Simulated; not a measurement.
# Sm6Mn4, r2SCAN: a self-consistent calculation at fixed positions

Program: an electronic-structure code (development build), plane waves with its own PAW datasets. The cell is a known structure type with other elements put in, at an estimated volume. It was generated, and needn't be a real material.

## Input

Lengths are in Å, energies in eV and positions fractional. Keys for the starting density, mixing and convergence are left out.

```yaml
crystal:
  lattice:
    - [7.67269901, 0.0, 0.0]
    - [0.0, 7.67269901, 0.0]
    - [0.0, 0.0, 4.05118534]
  atoms:
    - { symbol: Sm, position: [0.0, 0.0, 0.0], spin: 5.0 }
    - { symbol: Sm, position: [0.5, 0.5, 0.0], spin: 5.0 }
    - { symbol: Mn, position: [0.3827, 0.8827, 0.0], spin: 4.5 }
    - { symbol: Mn, position: [0.1173, 0.3827, 0.0], spin: 4.5 }
    - { symbol: Mn, position: [0.6173, 0.1173, 0.0], spin: 4.5 }
    - { symbol: Mn, position: [0.8827, 0.6173, 0.0], spin: 4.5 }
    - { symbol: Sm, position: [0.1768, 0.6768, 0.5], spin: 5.0 }
    - { symbol: Sm, position: [0.3232, 0.1768, 0.5], spin: 5.0 }
    - { symbol: Sm, position: [0.8232, 0.3232, 0.5], spin: 5.0 }
    - { symbol: Sm, position: [0.6768, 0.8232, 0.5], spin: 5.0 }
kpoints:
  mp_grid: { grid: [3, 3, 5], shift: [0.0, 0.0, 0.0] }
magnetization:
  spin_polarized: true
scf:
  occupations: { method: gaussian, width: 0.0381 }
hamiltonian:
  pseudopotentials: { kind: paw }
  xc: r2scan
basis:
  ecutwfc: 500
```

## Result

- Free energy: -65163.1783 eV per cell, -6516.3178 eV per atom (its zero depends on the PAW datasets)
- Energy extrapolated to zero smearing: -65163.1718 eV per cell
- Valence electrons: 156
- k-points at the start of the run: 23 (the crystal's symmetry wasn't imposed)
- Spin: collinear
- Total spin moment of the cell: about 24.5 μB

Electrons near each atom are the smooth valence density's integral over a sphere (radii in Å: Sm 1.40, Mn 1.40). The spheres may overlap, only waves up to 11 Å⁻¹ are summed, and the values aren't ionic charges. The spin moments are the program's own, from other spheres that don't overlap.

| Atom | Electrons | Spin moment, μB |
|---|---|---|
| Sm 1 | 13.89 | 5.94 |
| Sm 2 | 13.89 | 5.94 |
| Mn 3 | 14.28 | -3.60 |
| Mn 4 | 14.28 | -3.62 |
| Mn 5 | 14.28 | -3.60 |
| Mn 6 | 14.27 | -3.62 |
| Sm 7 | 13.84 | 5.78 |
| Sm 8 | 13.85 | 5.79 |
| Sm 9 | 13.84 | 5.78 |
| Sm 10 | 13.85 | 5.80 |

Long-wave Fourier components of the smooth valence density, as its integral over the cell times exp(-iG·r), in electrons:

| h k l | d, Å | Re | Im |
|---|---|---|---|
| 1 1 0 | 5.425 | -13.5 | 0.00 |
| 1 -1 0 | 5.425 | -13.5 | 0.00 |
| 0 0 1 | 4.051 | 26.2 | 0.00 |
| 0 1 1 | 3.583 | 0.03 | 0.00 |
| 1 2 0 | 3.431 | 1.95 | -0.01 |
| 1 -2 0 | 3.431 | -1.95 | 0.00 |
| 2 1 0 | 3.431 | -1.95 | -0.01 |
| 2 -1 0 | 3.431 | 1.95 | 0.00 |
| 1 1 1 | 3.246 | 2.42 | 0.00 |
| 1 1 -1 | 3.246 | 2.41 | 0.00 |
| 1 -1 1 | 3.246 | 2.39 | 0.00 |
| 1 -1 -1 | 3.246 | 2.39 | 0.00 |
| 0 2 1 | 2.786 | 39.5 | 0.00 |
| 0 2 -1 | 2.786 | 39.5 | 0.00 |

This state isn't known to be the ground state. An open f shell has many self-consistent states, and a run often ends in a higher one.
